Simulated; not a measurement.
# SiSbSc3, PBE: a self-consistent calculation at fixed positions

Program: an electronic-structure code (development build), plane waves with its own PAW datasets. The cell is a known structure type with other elements put in, at an estimated volume. It was generated, and needn't be a real material.

## Input

Lengths are in Å, energies in eV and positions fractional. Keys for the starting density, mixing and convergence are left out.

```yaml
crystal:
  lattice:
    - [4.713583, 0.0, 0.0]
    - [0.0, 4.713583, 0.0]
    - [0.0, 0.0, 4.713583]
  atoms:
    - { symbol: Si, position: [0.5, 0.5, 0.5] }
    - { symbol: Sb, position: [0.0, 0.0, 0.0] }
    - { symbol: Sc, position: [0.0, 0.5, 0.5] }
    - { symbol: Sc, position: [0.5, 0.0, 0.5] }
    - { symbol: Sc, position: [0.5, 0.5, 0.0] }
kpoints:
  mp_grid: { grid: [4, 4, 4], shift: [0.0, 0.0, 0.0] }
magnetization:
  spin_polarized: false
scf:
  occupations: { method: fermi_dirac }
  lower_state_search: "off"
hamiltonian:
  pseudopotentials: { kind: paw }
  xc: pbe
basis:
  ecutwfc: 420
```

## Result

- Free energy: -13529.2738 eV per cell, -2705.8548 eV per atom (its zero depends on the PAW datasets)
- Energy extrapolated to zero smearing: -13529.2138 eV per cell
- Valence electrons: 52
- k-points at the start of the run: 10
- Spin: not polarised

Electrons near each atom are the smooth valence density's integral over a sphere (radii in Å: Si 1.40, Sb 1.40, Sc 1.40). The spheres may overlap, only waves up to 11 Å⁻¹ are summed, and the values aren't ionic charges.

| Atom | Electrons |
|---|---|
| Si 1 | 4.29 |
| Sb 2 | 13.07 |
| Sc 3 | 9.80 |
| Sc 4 | 9.80 |
| Sc 5 | 9.80 |

Long-wave Fourier components of the smooth valence density, as its integral over the cell times exp(-iG·r), in electrons:

| h k l | d, Å | Re | Im |
|---|---|---|---|
| 0 0 1 | 4.714 | 0.66 | 0.00 |
| 0 1 0 | 4.714 | 0.66 | 0.00 |
| 1 0 0 | 4.714 | 0.66 | 0.00 |
| 0 1 1 | 3.333 | 4.41 | 0.00 |
| 0 1 -1 | 3.333 | 4.41 | 0.00 |
| 1 0 1 | 3.333 | 4.41 | 0.00 |
| 1 0 -1 | 3.333 | 4.41 | 0.00 |
| 1 1 0 | 3.333 | 4.41 | 0.00 |
| 1 -1 0 | 3.333 | 4.41 | 0.00 |
| 1 1 1 | 2.721 | 24.7 | 0.00 |
| 1 1 -1 | 2.721 | 24.7 | 0.00 |
| 1 -1 1 | 2.721 | 24.7 | 0.00 |
| 1 -1 -1 | 2.721 | 24.7 | 0.00 |
| 0 0 2 | 2.357 | 22.4 | 0.00 |

This state isn't known to be the ground state.
